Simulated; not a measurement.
# Si12Ru12Nb15, r2SCAN: a self-consistent calculation at fixed positions

Program: an electronic-structure code (development build), plane waves with its own PAW datasets. The cell is a slab in vacuum. It was generated, and needn't be a real material.

## Input

Lengths are in Å, energies in eV and positions fractional. Keys for the starting density, mixing and convergence are left out.

```yaml
crystal:
  lattice:
    - [3.409041, 0.0, 0.0]
    - [1.523237, 7.380001, 0.0]
    - [0.0, 0.0, 29.141816]
  atoms:
    - { symbol: Si, position: [0.915061, 0.150011, 0.160754] }
    - { symbol: Si, position: [0.475335, 0.119757, 0.406112] }
    - { symbol: Si, position: [0.949804, 0.03083, 0.648648] }
    - { symbol: Si, position: [0.374308, 0.312085, 0.035161] }
    - { symbol: Si, position: [0.865181, 0.236233, 0.281955] }
    - { symbol: Si, position: [0.390627, 0.176239, 0.529086] }
    - { symbol: Si, position: [0.679717, 0.773854, 0.066305] }
    - { symbol: Si, position: [0.149173, 0.74413, 0.313263] }
    - { symbol: Si, position: [0.664989, 0.676194, 0.55668] }
    - { symbol: Si, position: [0.187193, 0.64235, 0.189323] }
    - { symbol: Si, position: [0.73407, 0.593947, 0.437621] }
    - { symbol: Si, position: [0.245934, 0.539505, 0.674975] }
    - { symbol: Ru, position: [0.162211, 0.660058, 0.10909] }
    - { symbol: Ru, position: [0.67912, 0.604321, 0.355888] }
    - { symbol: Ru, position: [0.170174, 0.557389, 0.600097] }
    - { symbol: Ru, position: [0.768992, 0.480654, 0.158579] }
    - { symbol: Ru, position: [0.295796, 0.4097, 0.405924] }
    - { symbol: Ru, position: [0.805546, 0.350873, 0.647783] }
    - { symbol: Ru, position: [0.350393, 0.293868, 0.119132] }
    - { symbol: Ru, position: [0.878319, 0.229687, 0.36504] }
    - { symbol: Ru, position: [0.375575, 0.188946, 0.614896] }
    - { symbol: Ru, position: [0.737377, 0.448354, 0.068438] }
    - { symbol: Ru, position: [0.307006, 0.399253, 0.314684] }
    - { symbol: Ru, position: [0.782996, 0.33757, 0.562825] }
    - { symbol: Nb, position: [0.958989, 0.060388, 0.071301] }
    - { symbol: Nb, position: [0.503654, 0.007204, 0.318212] }
    - { symbol: Nb, position: [0.028933, 0.924918, 0.562662] }
    - { symbol: Nb, position: [0.21775, 0.671715, 0.006659] }
    - { symbol: Nb, position: [0.703898, 0.605986, 0.248777] }
    - { symbol: Nb, position: [0.254349, 0.549616, 0.498398] }
    - { symbol: Nb, position: [0.549758, 0.898366, 0.1587] }
    - { symbol: Nb, position: [0.047237, 0.825233, 0.400089] }
    - { symbol: Nb, position: [0.610228, 0.78611, 0.648569] }
    - { symbol: Nb, position: [0.395775, 0.256494, 0.224385] }
    - { symbol: Nb, position: [0.900579, 0.219128, 0.459572] }
    - { symbol: Nb, position: [0.426694, 0.129421, 0.710471] }
    - { symbol: Nb, position: [0.064627, 0.941971, 0.238513] }
    - { symbol: Nb, position: [0.560212, 0.901669, 0.483254] }
    - { symbol: Nb, position: [0.026105, 0.814466, 0.729284] }
kpoints:
  mp_grid: { grid: [5, 3, 1], shift: [0.0, 0.5, 0.0] }
magnetization:
  spin_polarized: false
scf:
  occupations: { method: fermi_dirac }
  lower_state_search: "off"
hamiltonian:
  pseudopotentials: { kind: paw }
  xc: r2scan
basis:
  ecutwfc: 500
```

## Result

- Free energy: -146812.7465 eV per cell, -3764.4294 eV per atom (its zero depends on the PAW datasets)
- Energy extrapolated to zero smearing: -146812.3534 eV per cell
- Valence electrons: 435
- k-points at the start of the run: 8
- Spin: not polarised

Electrons near each atom are the smooth valence density's integral over a sphere (radii in Å: Si 1.40, Ru 1.40, Nb 1.40). The spheres may overlap, only waves up to 11 Å⁻¹ are summed, and the values aren't ionic charges.

| Atom | Electrons |
|---|---|
| Si 1 | 4.34 |
| Si 2 | 5.06 |
| Si 3 | 4.62 |
| Si 4 | 4.33 |
| Si 5 | 4.71 |
| Si 6 | 4.35 |
| Si 7 | 4.44 |
| Si 8 | 4.24 |
| Si 9 | 4.50 |
| Si 10 | 4.61 |
| Si 11 | 4.41 |
| Si 12 | 4.23 |
| Ru 13 | 15.94 |
| Ru 14 | 15.82 |
| Ru 15 | 16.02 |
| Ru 16 | 15.96 |
| Ru 17 | 16.11 |
| Ru 18 | 16.13 |
| Ru 19 | 15.92 |
| Ru 20 | 16.13 |
| Ru 21 | 16.19 |
| Ru 22 | 16.05 |
| Ru 23 | 15.84 |
| Ru 24 | 15.90 |
| Nb 25 | 11.30 |
| Nb 26 | 11.59 |
| Nb 27 | 11.55 |
| Nb 28 | 11.22 |
| Nb 29 | 11.50 |
| Nb 30 | 11.54 |
| Nb 31 | 11.49 |
| Nb 32 | 11.49 |
| Nb 33 | 11.63 |
| Nb 34 | 11.65 |
| Nb 35 | 11.69 |
| Nb 36 | 11.26 |
| Nb 37 | 11.61 |
| Nb 38 | 11.55 |
| Nb 39 | 11.26 |

Long-wave Fourier components of the smooth valence density, as the integral over the cell of the density times exp(-iG·r), in electrons:

| h k l | d, Å | Re | Im |
|---|---|---|---|
| 0 0 1 | 29.142 | -95.5 | -101 |
| 0 0 2 | 14.571 | 5.39 | -95.8 |
| 0 0 3 | 9.714 | 38.9 | -27.6 |
| 0 1 0 | 7.380 | -40.9 | -23.3 |
| 0 0 4 | 7.285 | -60.7 | -18.8 |
| 0 1 1 | 7.154 | -10.7 | 47.9 |
| 0 1 -1 | 7.154 | 4.38 | -3.87 |
| 0 1 2 | 6.584 | -25.8 | 12.4 |
| 0 1 -2 | 6.584 | -13.0 | -10.8 |
| 0 1 3 | 5.876 | -2.82 | -3.69 |
| 0 1 -3 | 5.876 | -11.8 | -11.3 |
| 0 0 5 | 5.828 | -1.59 | 2.62 |
| 0 1 4 | 5.185 | 24.8 | 47.2 |
| 0 1 -4 | 5.185 | 41.8 | 11.5 |

This state isn't known to be the ground state.
